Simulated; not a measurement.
# CNGeF2H4, PBE: a self-consistent calculation at fixed positions

Program: an electronic-structure code (development build), plane waves with its own PAW datasets. The system is an isolated atom, molecule or cluster in a periodic box.

## Input

Lengths are in Å, energies in eV and positions fractional. Keys for the starting density, mixing and convergence are left out.

```yaml
crystal:
  lattice:
    - [12.73634, 0.0, 0.0]
    - [0.0, 13.402181, 0.0]
    - [0.0, 0.0, 13.549207]
  atoms:
    - { symbol: C, position: [0.422304663, 0.40776218, 0.550815306], spin: 1.0 }
    - { symbol: "N", position: [0.521073409, 0.471703543, 0.550877527], spin: 0.0 }
    - { symbol: Ge, position: [0.522698966, 0.535037919, 0.425365674], spin: 0.0 }
    - { symbol: F, position: [0.415633337, 0.364504267, 0.636761821], spin: 0.0 }
    - { symbol: H, position: [0.424489042, 0.356141261, 0.492904705], spin: 0.0 }
    - { symbol: H, position: [0.577853984, 0.421764876, 0.549777608], spin: 0.0 }
    - { symbol: H, position: [0.604033197, 0.486340849, 0.363238179], spin: 0.0 }
    - { symbol: H, position: [0.546055221, 0.643858739, 0.440651541], spin: 0.0 }
    - { symbol: F, position: [0.395966803, 0.522955936, 0.367707489], spin: 0.0 }
kpoints:
  mp_grid: { grid: [1, 1, 1], shift: [0.0, 0.0, 0.0] }
magnetization:
  spin_polarized: true
scf:
  occupations: { method: fermi_dirac }
hamiltonian:
  pseudopotentials: { kind: paw }
  xc: pbe
basis:
  ecutwfc: 420
```

## Result

- Free energy: -6607.1270 eV per cell, -734.1252 eV per atom (its zero depends on the PAW datasets)
- Energy extrapolated to zero smearing: -6607.1270 eV per cell
- Valence electrons: 41
- k-points at the start of the run: 1
- Spin: collinear
- Total spin moment of the cell: about 1.0 μB

Electrons near each atom are the smooth valence density's integral over a sphere (radii in Å: C 1.06, N 1.02, Ge 1.40, F 0.96, H 0.66). The spheres may overlap, only waves up to 11 Å⁻¹ are summed, and the values aren't ionic charges. The spin moments are the program's own, from other spheres that don't overlap.

| Atom | Electrons | Spin moment, μB |
|---|---|---|
| C 1 | 4.81 | 0.16 |
| N 2 | 5.27 | 0.01 |
| Ge 3 | 13.88 | 0.00 |
| F 4 | 6.87 | 0.08 |
| H 5 | 0.94 | 0.02 |
| H 6 | 1.03 | 0.01 |
| H 7 | 0.72 | 0.00 |
| H 8 | 0.71 | 0.00 |
| F 9 | 6.68 | 0.01 |

Long-wave Fourier components of the smooth valence density, as its integral over the cell times exp(-iG·r), in electrons:

| h k l | d, Å | Re | Im |
|---|---|---|---|
| 0 0 1 | 13.549 | -33.0 | -4.06 |
| 0 1 0 | 13.402 | -35.9 | -4.70 |
| 1 0 0 | 12.736 | -36.5 | -6.24 |
| 0 1 1 | 9.528 | 36.2 | 8.96 |
| 0 1 -1 | 9.528 | 21.9 | -2.37 |
| 1 0 1 | 9.280 | 30.8 | 7.49 |
| 1 0 -1 | 9.280 | 28.7 | 0.38 |
| 1 1 0 | 9.232 | 28.5 | 8.45 |
| 1 -1 0 | 9.232 | 35.6 | 0.91 |
| 1 1 1 | 7.630 | -29.8 | -12.7 |
| 1 1 -1 | 7.630 | -17.3 | 1.83 |
| 1 -1 1 | 7.630 | -22.8 | -2.76 |
| 1 -1 -1 | 7.630 | -35.2 | 2.28 |
| 0 0 2 | 6.775 | 14.4 | 6.49 |

This state isn't known to be the ground state.
